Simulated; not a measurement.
# Tb3Ge, a composed functional: a self-consistent calculation at fixed positions

Program: an electronic-structure code (development build), plane waves with its own PAW datasets. The cell is a known structure type with other elements put in, then strained and with its atoms displaced. It was generated, and needn't be a real material.

## Input

Lengths are in Å, energies in eV and positions fractional. Keys for the starting density, mixing and convergence are left out.

```yaml
crystal:
  lattice:
    - [4.671584, 0.013408, 0.002151]
    - [0.013408, 4.772916, 0.007458]
    - [0.002151, 0.007458, 4.741601]
  atoms:
    - { symbol: Tb, position: [0.034944, 0.532491, 0.502566] }
    - { symbol: Tb, position: [0.524407, 0.00997, 0.515503] }
    - { symbol: Tb, position: [0.545679, 0.526378, 0.979527] }
    - { symbol: Ge, position: [0.996997, 0.951503, 0.017366] }
kpoints:
  mp_grid: { grid: [4, 4, 4], shift: [0.0, 0.5, 0.0] }
magnetization:
  spin_polarized: false
scf:
  occupations: { method: fermi_dirac }
  lower_state_search: standard
hamiltonian:
  pseudopotentials: { kind: paw }
  xc: { exchange: r2scan, correlation: pbe }
basis:
  ecutwfc: 500
```

## Result

- Free energy: -34153.7379 eV per cell, -8538.4345 eV per atom (its zero depends on the PAW datasets)
- Energy extrapolated to zero smearing: -34153.5321 eV per cell
- Valence electrons: 71
- k-points at the start of the run: 32
- Spin: not polarised

Electrons near each atom are the smooth valence density's integral over a sphere (radii in Å: Tb 1.40, Ge 1.40). The spheres may overlap, only waves up to 11 Å⁻¹ are summed, and the values aren't ionic charges.

| Atom | Electrons |
|---|---|
| Tb 1 | 16.91 |
| Tb 2 | 16.88 |
| Tb 3 | 16.90 |
| Ge 4 | 12.94 |

Long-wave Fourier components of the smooth valence density, as its integral over the cell times exp(-iG·r), in electrons:

| h k l | d, Å | Re | Im |
|---|---|---|---|
| 0 1 0 | 4.773 | -3.29 | 8.29 |
| 0 0 1 | 4.742 | -3.33 | 2.36 |
| 1 0 0 | 4.671 | -2.74 | 3.53 |
| 0 1 1 | 3.369 | -2.41 | 1.74 |
| 0 1 -1 | 3.358 | -2.59 | 5.01 |
| 1 1 0 | 3.348 | -2.47 | 5.61 |
| 1 0 1 | 3.329 | -1.94 | 0.82 |
| 1 -1 0 | 3.329 | -2.47 | -3.10 |
| 1 0 -1 | 3.326 | -0.81 | 8.14 |
| 1 1 1 | 2.739 | 39.0 | -9.34 |
| 1 1 -1 | 2.731 | 37.6 | -7.55 |
| 1 -1 -1 | 2.727 | 40.7 | -4.15 |
| 1 -1 1 | 2.723 | 40.2 | -5.76 |
| 0 2 0 | 2.386 | 33.8 | -3.31 |

This state isn't known to be the ground state.
